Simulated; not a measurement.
# CH4, r2SCAN: a self-consistent calculation at fixed positions

Program: an electronic-structure code (development build), plane waves with its own PAW datasets. The system is an isolated atom, molecule or cluster in a periodic box.

## Input

Lengths are in Å, energies in eV and positions fractional. Keys for the starting density, mixing and convergence are left out.

```yaml
crystal:
  lattice:
    - [13.375981, 0.0, 0.0]
    - [0.0, 13.404196, 0.0]
    - [0.0, 0.0, 13.378016]
  atoms:
    - { symbol: C, position: [0.513255052, 0.515719798, 0.517228431] }
    - { symbol: H, position: [0.5605173, 0.56144239, 0.56058416] }
    - { symbol: H, position: [0.4394827, 0.537393317, 0.536035191] }
    - { symbol: H, position: [0.525679685, 0.531842414, 0.43941584] }
    - { symbol: H, position: [0.536084765, 0.43855761, 0.530033495] }
kpoints:
  mp_grid: { grid: [1, 1, 1], shift: [0.0, 0.0, 0.0] }
magnetization:
  spin_polarized: false
scf:
  occupations: { method: fermi_dirac, width: 0.0294 }
  lower_state_search: "off"
hamiltonian:
  pseudopotentials: { kind: paw }
  xc: r2scan
basis:
  ecutwfc: 500
```

## Result

- Free energy: -316.5994 eV per cell, -63.3199 eV per atom (its zero depends on the PAW datasets)
- Energy extrapolated to zero smearing: -316.5994 eV per cell
- Valence electrons: 8
- k-points at the start of the run: 1
- Spin: not polarised

Electrons near each atom are the smooth valence density's integral over a sphere (radii in Å: C 1.06, H 0.66). The spheres may overlap, only waves up to 11 Å⁻¹ are summed, and the values aren't ionic charges.

| Atom | Electrons |
|---|---|
| C 1 | 4.70 |
| H 2 | 0.92 |
| H 3 | 0.91 |
| H 4 | 0.89 |
| H 5 | 0.87 |

Long-wave Fourier components of the smooth valence density, as its integral over the cell times exp(-iG·r), in electrons:

| h k l | d, Å | Re | Im |
|---|---|---|---|
| 0 1 0 | 13.404 | -7.61 | 0.80 |
| 0 0 1 | 13.378 | -7.61 | 0.82 |
| 1 0 0 | 13.376 | -7.62 | 0.70 |
| 0 1 1 | 9.469 | 7.16 | -1.51 |
| 0 1 -1 | 9.469 | 7.32 | 0.02 |
| 1 1 0 | 9.468 | 7.21 | -1.39 |
| 1 -1 0 | 9.468 | 7.30 | 0.10 |
| 1 0 1 | 9.459 | 7.19 | -1.41 |
| 1 0 -1 | 9.459 | 7.32 | 0.12 |
| 1 1 1 | 7.728 | -6.74 | 2.00 |
| 1 1 -1 | 7.728 | -7.00 | 0.59 |
| 1 -1 1 | 7.728 | -6.95 | 0.63 |
| 1 -1 -1 | 7.728 | -6.93 | -0.81 |
| 0 2 0 | 6.702 | 6.54 | -1.46 |

This state isn't known to be the ground state.
